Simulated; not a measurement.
# V3Rb3Nd3, PBE: a self-consistent calculation at fixed positions

Program: an electronic-structure code (development build), plane waves with its own PAW datasets. The cell is a known structure type with other elements put in, at an estimated volume. It was generated, and needn't be a real material.

## Input

Lengths are in Å, energies in eV and positions fractional. Keys for the starting density, mixing and convergence are left out.

```yaml
crystal:
  lattice:
    - [8.24664614, 0.0, 0.0]
    - [-4.12332257, 7.14180531, 0.0]
    - [0.0, 0.0, 4.16855355]
  atoms:
    - { symbol: V, position: [0.0, 0.0, 0.5], spin: 2.0 }
    - { symbol: Rb, position: [0.245, 0.0, 0.0] }
    - { symbol: Rb, position: [0.755, 0.755, 0.0] }
    - { symbol: Rb, position: [0.0, 0.245, 0.0] }
    - { symbol: V, position: [0.3333, 0.6667, 0.0], spin: -2.0 }
    - { symbol: V, position: [0.6667, 0.3333, 0.0], spin: 2.0 }
    - { symbol: Nd, position: [0.585, 0.0, 0.5], spin: -3.0 }
    - { symbol: Nd, position: [0.415, 0.415, 0.5], spin: 3.0 }
    - { symbol: Nd, position: [0.0, 0.585, 0.5], spin: -3.0 }
kpoints:
  mp_grid: { grid: [3, 3, 4], shift: [0.0, 0.0, 0.0] }
magnetization:
  spin_polarized: true
scf:
  occupations: { method: fermi_dirac }
hamiltonian:
  pseudopotentials: { kind: paw }
  xc: pbe
basis:
  ecutwfc: 420
```

## Result

- Free energy: -40519.5469 eV per cell, -4502.1719 eV per atom (its zero depends on the PAW datasets)
- Energy extrapolated to zero smearing: -40519.2343 eV per cell
- Valence electrons: 108
- k-points at the start of the run: 19 (the crystal's symmetry wasn't imposed)
- Spin: collinear
- Total spin moment of the cell: about 0.5 μB

Electrons near each atom are the smooth valence density's integral over a sphere (radii in Å: V 1.40, Rb 1.40, Nd 1.40). The spheres may overlap, only waves up to 11 Å⁻¹ are summed, and the values aren't ionic charges. The spin moments are the program's own, from other spheres that don't overlap.

| Atom | Electrons | Spin moment, μB |
|---|---|---|
| V 1 | 12.08 | 3.24 |
| Rb 2 | 7.65 | 0.07 |
| Rb 3 | 7.65 | 0.07 |
| Rb 4 | 7.65 | 0.06 |
| V 5 | 11.89 | -3.02 |
| V 6 | 11.90 | 2.88 |
| Nd 7 | 11.61 | -3.49 |
| Nd 8 | 11.62 | 3.57 |
| Nd 9 | 11.62 | -3.48 |

Long-wave Fourier components of the smooth valence density, as its integral over the cell times exp(-iG·r), in electrons:

| h k l | d, Å | Re | Im |
|---|---|---|---|
| 1 0 0 | 7.142 | -0.56 | 0.02 |
| 0 1 0 | 7.142 | -0.57 | -0.02 |
| 1 -1 0 | 7.142 | -0.58 | 0.00 |
| 0 0 1 | 4.169 | -0.14 | 0.00 |
| 1 1 0 | 4.123 | 13.9 | 6.17 |
| 2 -1 0 | 4.123 | 13.8 | -6.20 |
| 1 -2 0 | 4.123 | 13.8 | 6.10 |
| 1 0 1 | 3.600 | -7.70 | -0.03 |
| 1 0 -1 | 3.600 | -7.70 | -0.02 |
| 0 1 1 | 3.600 | -7.70 | 0.00 |
| 0 1 -1 | 3.600 | -7.71 | 0.00 |
| 1 -1 1 | 3.600 | -7.69 | 0.00 |
| 1 -1 -1 | 3.600 | -7.68 | 0.00 |
| 2 0 0 | 3.571 | 10.7 | 0.04 |

A later search on this cell and these settings reached a state 3.3 meV per atom lower, so the state above isn't the ground state. An open f shell has many self-consistent states, and a run often ends in a higher one.
